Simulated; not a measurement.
# TlHg, PBE with spin-orbit coupling: a self-consistent calculation at fixed positions

Program: an electronic-structure code (development build), plane waves with its own PAW datasets. The cell matches entry 1523183 of the Crystallography Open Database, at 1.018 times its volume per atom.

## Input

Lengths are in Å, energies in eV and positions fractional. Keys for the starting density, mixing and convergence are left out.

```yaml
crystal:
  lattice:
    - [3.737716, 0.0, 0.0]
    - [0.0, 3.737716, 0.0]
    - [0.0, 0.0, 3.737716]
  atoms:
    - { symbol: Tl, position: [0.5, 0.5, 0.5] }
    - { symbol: Hg, position: [0.0, 0.0, 0.0] }
kpoints:
  mp_grid: { grid: [5, 5, 5], shift: [0.5, 0.5, 0.5] }
magnetization:
  noncollinear: true
  spin_orbit: true
scf:
  occupations: { method: fermi_dirac }
hamiltonian:
  pseudopotentials: { kind: paw_fr }
  xc: pbe
basis:
  ecutwfc: 420
```

## Result

- Free energy: -25333.9577 eV per cell, -12666.9788 eV per atom (its zero depends on the PAW datasets)
- Energy extrapolated to zero smearing: -25333.9355 eV per cell
- Valence electrons: 33
- k-points at the start of the run: 10
- Spin: spinor wavefunctions, with every site's spin moment under 0.01 μB

Electrons near each atom are the smooth valence density's integral over a sphere (radii in Å: Tl 1.40, Hg 1.40). The spheres may overlap, only waves up to 11 Å⁻¹ are summed, and the values aren't ionic charges.

| Atom | Electrons |
|---|---|
| Tl 1 | 11.25 |
| Hg 2 | 18.53 |

Long-wave Fourier components of the smooth valence density, as its integral over the cell times exp(-iG·r), in electrons:

| h k l | d, Å | Re | Im |
|---|---|---|---|
| 0 0 1 | 3.738 | 6.14 | 0.00 |
| 0 1 0 | 3.738 | 6.14 | 0.00 |
| 1 0 0 | 3.738 | 6.14 | 0.00 |
| 0 1 1 | 2.643 | 17.0 | 0.00 |
| 0 1 -1 | 2.643 | 17.0 | 0.00 |
| 1 0 1 | 2.643 | 17.0 | 0.00 |
| 1 0 -1 | 2.643 | 17.0 | 0.00 |
| 1 1 0 | 2.643 | 17.0 | 0.00 |
| 1 -1 0 | 2.643 | 17.0 | 0.00 |
| 1 1 1 | 2.158 | 4.30 | 0.00 |
| 1 1 -1 | 2.158 | 4.30 | 0.00 |
| 1 -1 1 | 2.158 | 4.30 | 0.00 |
| 1 -1 -1 | 2.158 | 4.30 | 0.00 |
| 0 0 2 | 1.869 | 10.2 | 0.00 |

This state isn't known to be the ground state.
